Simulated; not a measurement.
# Ir4Sb4, r2SCAN: a self-consistent calculation at fixed positions

Program: an electronic-structure code (development build), plane waves with its own PAW datasets. The cell is a known structure type with other elements put in, at an estimated volume. It was generated, and needn't be a real material.

## Input

Lengths are in Å, energies in eV and positions fractional. Keys for the starting density, mixing and convergence are left out.

```yaml
crystal:
  lattice:
    - [6.45797306, 0.0, 0.0]
    - [0.0, 6.26382527, 0.0]
    - [0.0, 0.0, 3.95448663]
  atoms:
    - { symbol: Ir, position: [0.182, 0.007, 0.25] }
    - { symbol: Ir, position: [0.818, 0.993, 0.75] }
    - { symbol: Ir, position: [0.682, 0.493, 0.75] }
    - { symbol: Ir, position: [0.318, 0.507, 0.25] }
    - { symbol: Sb, position: [0.59, 0.182, 0.25] }
    - { symbol: Sb, position: [0.41, 0.818, 0.75] }
    - { symbol: Sb, position: [0.09, 0.318, 0.75] }
    - { symbol: Sb, position: [0.91, 0.682, 0.25] }
kpoints:
  mp_grid: { grid: [3, 3, 5], shift: [0.0, 0.5, 0.0] }
magnetization:
  spin_polarized: false
scf:
  occupations: { method: fermi_dirac }
  lower_state_search: "off"
hamiltonian:
  pseudopotentials: { kind: paw }
  xc: r2scan
basis:
  ecutwfc: 500
```

## Result

- Free energy: -73792.0816 eV per cell, -9224.0102 eV per atom (its zero depends on the PAW datasets)
- Energy extrapolated to zero smearing: -73792.0094 eV per cell
- Valence electrons: 128
- k-points at the start of the run: 12
- Spin: not polarised

Electrons near each atom are the smooth valence density's integral over a sphere (radii in Å: Ir 1.40, Sb 1.40). The spheres may overlap, only waves up to 11 Å⁻¹ are summed, and the values aren't ionic charges.

| Atom | Electrons |
|---|---|
| Ir 1 | 15.97 |
| Ir 2 | 15.97 |
| Ir 3 | 15.97 |
| Ir 4 | 15.97 |
| Sb 5 | 13.17 |
| Sb 6 | 13.17 |
| Sb 7 | 13.17 |
| Sb 8 | 13.17 |

Long-wave Fourier components of the smooth valence density, as the integral over the cell of the density times exp(-iG·r), in electrons:

| h k l | d, Å | Re | Im |
|---|---|---|---|
| 1 1 0 | 4.496 | 6.00 | 0.00 |
| 1 -1 0 | 4.496 | 6.00 | 0.00 |
| 1 0 1 | 3.372 | -19.7 | 0.00 |
| 1 0 -1 | 3.372 | 19.7 | 0.00 |
| 2 0 0 | 3.229 | -12.3 | 0.00 |
| 0 2 0 | 3.132 | 17.6 | 0.00 |
| 1 1 1 | 2.969 | 26.2 | 0.00 |
| 1 1 -1 | 2.969 | -26.2 | 0.00 |
| 1 -1 1 | 2.969 | -26.2 | 0.00 |
| 1 -1 -1 | 2.969 | 26.2 | 0.00 |
| 2 1 0 | 2.870 | -29.3 | 0.00 |
| 2 -1 0 | 2.870 | 29.3 | 0.00 |
| 1 2 0 | 2.818 | 10.6 | 0.00 |
| 1 -2 0 | 2.818 | -10.6 | 0.00 |

This state isn't known to be the ground state.
